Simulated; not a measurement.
# SrBiCs2Cl6, PBE: a self-consistent calculation at fixed positions

Program: an electronic-structure code (development build), plane waves with its own PAW datasets. The cell is a known structure type with other elements put in, then strained and with its atoms displaced. It was generated, and needn't be a real material.

## Input

Lengths are in Å, energies in eV and positions fractional. Keys for the starting density, mixing and convergence are left out.

```yaml
crystal:
  lattice:
    - [0.063085, 5.513266, 5.644097]
    - [5.438775, 0.034198, 5.672983]
    - [5.494468, 5.597845, -0.021495]
  atoms:
    - { symbol: Sr, position: [0.962583, 0.005211, 0.015507] }
    - { symbol: Bi, position: [0.533313, 0.499219, 0.466672] }
    - { symbol: Cs, position: [0.199061, 0.272532, 0.214067] }
    - { symbol: Cs, position: [0.730601, 0.706561, 0.761534] }
    - { symbol: Cl, position: [0.718059, 0.28, 0.244076] }
    - { symbol: Cl, position: [0.247093, 0.756208, 0.206934] }
    - { symbol: Cl, position: [0.294035, 0.71769, 0.73186] }
    - { symbol: Cl, position: [0.745286, 0.240456, 0.736012] }
    - { symbol: Cl, position: [0.244737, 0.263421, 0.728146] }
    - { symbol: Cl, position: [0.744854, 0.725629, 0.299433] }
kpoints:
  mp_grid: { grid: [3, 3, 3], shift: [0.0, 0.5, 0.5] }
magnetization:
  spin_polarized: false
scf:
  occupations: { method: fermi_dirac }
  lower_state_search: "off"
hamiltonian:
  pseudopotentials: { kind: paw }
  xc: pbe
basis:
  ecutwfc: 420
```

## Result

- Free energy: -33774.7145 eV per cell, -3377.4714 eV per atom (its zero depends on the PAW datasets)
- Energy extrapolated to zero smearing: -33774.6403 eV per cell
- Valence electrons: 85
- k-points at the start of the run: 14
- Spin: not polarised

Electrons near each atom are the smooth valence density's integral over a sphere (radii in Å: Sr 1.40, Bi 1.40, Cs 1.40, Cl 1.28). The spheres may overlap, only waves up to 11 Å⁻¹ are summed, and the values aren't ionic charges.

| Atom | Electrons |
|---|---|
| Sr 1 | 8.09 |
| Bi 2 | 12.82 |
| Cs 3 | 6.67 |
| Cs 4 | 6.68 |
| Cl 5 | 6.33 |
| Cl 6 | 6.24 |
| Cl 7 | 6.24 |
| Cl 8 | 6.26 |
| Cl 9 | 6.19 |
| Cl 10 | 6.29 |

Long-wave Fourier components of the smooth valence density, as its integral over the cell times exp(-iG·r), in electrons:

| h k l | d, Å | Re | Im |
|---|---|---|---|
| 0 0 1 | 6.466 | -4.46 | -2.69 |
| 1 1 1 | 6.434 | -3.36 | 0.55 |
| 0 1 0 | 6.377 | -10.6 | -0.54 |
| 1 0 0 | 6.334 | -6.19 | 4.60 |
| 1 1 0 | 5.669 | 19.1 | -5.24 |
| 1 0 1 | 5.537 | 19.1 | -5.06 |
| 0 1 1 | 5.434 | 18.6 | 0.46 |
| 0 1 -1 | 3.979 | 15.5 | -1.87 |
| 2 1 1 | 3.943 | 13.4 | 2.69 |
| 1 2 1 | 3.926 | 14.6 | 5.77 |
| 1 1 2 | 3.921 | 14.5 | 0.23 |
| 1 0 -1 | 3.920 | 14.7 | -2.25 |
| 1 -1 0 | 3.837 | 14.9 | 1.11 |
| 1 1 -1 | 3.412 | -1.58 | 5.14 |

This state isn't known to be the ground state.
